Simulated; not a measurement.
# Fe2Se4, LDA with spin-orbit coupling: a self-consistent calculation at fixed positions

Program: an electronic-structure code (development build), plane waves with its own PAW datasets. The cell is a known structure type with other elements put in, then strained and with its atoms displaced. It was generated, and needn't be a real material.

## Input

Lengths are in Å, energies in eV and positions fractional. Keys for the starting density, mixing and convergence are left out.

```yaml
crystal:
  lattice:
    - [4.591855, 0.03539, 0.006965]
    - [0.043199, 5.562767, -0.002695]
    - [0.005301, -0.001681, 3.532038]
  atoms:
    - { symbol: Fe, position: [0.005075, 0.004833, 0.034281], spin: 4, spin_axis: [0.0015, -0.00048, 1.0] }
    - { symbol: Fe, position: [0.502419, 0.489407, 0.482298], spin: 4, spin_axis: [0.0015, -0.00048, 1.0] }
    - { symbol: Se, position: [0.205081, 0.378166, 0.03199] }
    - { symbol: Se, position: [0.803071, 0.611954, 0.001703] }
    - { symbol: Se, position: [0.705134, 0.118157, 0.513611] }
    - { symbol: Se, position: [0.303693, 0.880728, 0.481032] }
kpoints:
  mp_grid: { grid: [4, 3, 5], shift: [0.0, 0.0, 0.0] }
magnetization:
  noncollinear: true
  spin_orbit: true
scf:
  occupations: { method: fermi_dirac }
hamiltonian:
  pseudopotentials: { kind: paw_fr }
  xc: lda
basis:
  ecutwfc: 420
```

## Result

- Free energy: -30376.1903 eV per cell, -5062.6984 eV per atom (its zero depends on the PAW datasets)
- Energy extrapolated to zero smearing: -30376.1820 eV per cell
- Valence electrons: 96
- k-points at the start of the run: 60
- Spin: spinor wavefunctions, with every site's spin moment under 0.01 μB

Electrons near each atom are the smooth valence density's integral over a sphere (radii in Å: Fe 1.40, Se 1.40). The spheres may overlap, only waves up to 11 Å⁻¹ are summed, and the values aren't ionic charges.

| Atom | Electrons |
|---|---|
| Fe 1 | 16.55 |
| Fe 2 | 16.57 |
| Se 3 | 15.54 |
| Se 4 | 15.43 |
| Se 5 | 15.50 |
| Se 6 | 15.45 |

Long-wave Fourier components of the smooth valence density, as its integral over the cell times exp(-iG·r), in electrons:

| h k l | d, Å | Re | Im |
|---|---|---|---|
| 0 1 0 | 5.562 | -0.17 | -1.97 |
| 1 0 0 | 4.591 | -0.05 | -0.22 |
| 1 1 0 | 3.568 | 14.6 | -0.50 |
| 0 0 1 | 3.532 | -0.33 | -7.00 |
| 1 -1 0 | 3.514 | 14.1 | -0.96 |
| 0 1 -1 | 2.983 | -8.94 | -0.16 |
| 0 1 1 | 2.980 | -9.11 | 0.24 |
| 1 0 1 | 2.804 | 30.4 | -2.27 |
| 1 0 -1 | 2.795 | 38.1 | 0.90 |
| 0 2 0 | 2.781 | 25.6 | 0.94 |
| 1 1 1 | 2.512 | -25.5 | -2.91 |
| 1 1 -1 | 2.508 | -23.5 | 0.55 |
| 1 -1 1 | 2.495 | 24.6 | -4.30 |
| 1 -1 -1 | 2.488 | 23.4 | 3.64 |

This state isn't known to be the ground state.
